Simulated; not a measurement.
# F12Co2Sn2, PBE +U: a self-consistent calculation at fixed positions

Program: an electronic-structure code (development build), plane waves with its own PAW datasets. The cell matches entry 1537435 of the Crystallography Open Database, at 1.002 times its volume per atom.

## Input

Lengths are in Å, energies in eV and positions fractional. Keys for the starting density, mixing and convergence are left out.

```yaml
crystal:
  lattice:
    - [0.0, 3.01087908, 9.29575814]
    - [5.21498211, 0.0, 0.0]
    - [0.0, -3.01086907, 4.64787907]
  atoms:
    - { symbol: F, position: [0.115, 0.306, 0.019] }
    - { symbol: F, position: [0.615, 0.806, 0.019] }
    - { symbol: F, position: [0.22, 0.799, 0.809] }
    - { symbol: F, position: [0.72, 0.299, 0.809] }
    - { symbol: F, position: [0.414, 0.395, 0.421] }
    - { symbol: F, position: [0.914, 0.895, 0.421] }
    - { symbol: F, position: [0.385, 0.194, 0.981] }
    - { symbol: F, position: [0.885, 0.694, 0.981] }
    - { symbol: F, position: [0.28, 0.701, 0.191] }
    - { symbol: F, position: [0.78, 0.201, 0.191] }
    - { symbol: F, position: [0.086, 0.105, 0.579] }
    - { symbol: F, position: [0.586, 0.605, 0.579] }
    - { symbol: Co, position: [0.0, 0.5, 0.5] }
    - { symbol: Co, position: [0.5, 0.0, 0.5] }
    - { symbol: Sn, position: [0.0, 0.0, 0.0] }
    - { symbol: Sn, position: [0.5, 0.5, 0.0] }
kpoints:
  mp_grid: { grid: [3, 4, 4], shift: [0.5, 0.5, 0.5] }
magnetization:
  spin_polarized: true
scf:
  occupations: { method: fermi_dirac, width: 0.0315 }
hamiltonian:
  pseudopotentials: { kind: paw }
  xc: pbe
  hubbard:
    projectors: all-electron-ortho-atomic
    sites: [{ species: Co, l: d, u_eff: 1.91 }]
basis:
  ecutwfc: 420
```

## Result

- Free energy: -31998.5555 eV per cell, -1999.9097 eV per atom (its zero depends on the PAW datasets)
- Energy extrapolated to zero smearing: -31998.5555 eV per cell
- Valence electrons: 146
- k-points at the start of the run: 24
- Spin: collinear
- Total spin moment of the cell: about 6.0 μB

Electrons near each atom are the smooth valence density's integral over a sphere (radii in Å: F 0.96, Co 1.39, Sn 1.40). The spheres may overlap, only waves up to 11 Å⁻¹ are summed, and the values aren't ionic charges. The spin moments are the program's own, from other spheres that don't overlap.

| Atom | Electrons | Spin moment, μB |
|---|---|---|
| F 1 | 6.69 | 0.02 |
| F 2 | 6.69 | 0.02 |
| F 3 | 6.69 | 0.02 |
| F 4 | 6.69 | 0.02 |
| F 5 | 6.69 | 0.02 |
| F 6 | 6.69 | 0.02 |
| F 7 | 6.69 | 0.02 |
| F 8 | 6.69 | 0.02 |
| F 9 | 6.69 | 0.02 |
| F 10 | 6.69 | 0.02 |
| F 11 | 6.69 | 0.02 |
| F 12 | 6.69 | 0.02 |
| Co 13 | 15.36 | 2.74 |
| Co 14 | 15.36 | 2.74 |
| Sn 15 | 12.83 | 0.00 |
| Sn 16 | 12.83 | 0.00 |

Long-wave Fourier components of the smooth valence density, as its integral over the cell times exp(-iG·r), in electrons:

| h k l | d, Å | Re | Im |
|---|---|---|---|
| 2 0 1 | 4.648 | -7.32 | 0.00 |
| 1 1 0 | 4.297 | 4.05 | 0.00 |
| 1 -1 0 | 4.297 | 4.05 | 0.00 |
| 0 0 1 | 4.297 | 4.05 | 0.00 |
| 2 0 0 | 3.791 | 37.5 | 0.00 |
| 1 1 1 | 3.791 | 37.5 | 0.00 |
| 1 -1 1 | 3.791 | 37.5 | 0.00 |
| 3 1 1 | 2.760 | 45.7 | 0.00 |
| 3 -1 1 | 2.760 | 45.7 | 0.00 |
| 2 0 2 | 2.760 | 45.7 | 0.00 |
| 1 1 -1 | 2.607 | 10.4 | 0.00 |
| 1 -1 -1 | 2.607 | 10.4 | 0.00 |
| 0 2 0 | 2.607 | 10.4 | 0.00 |
| 4 0 1 | 2.373 | -17.9 | 0.00 |

This state isn't known to be the ground state.
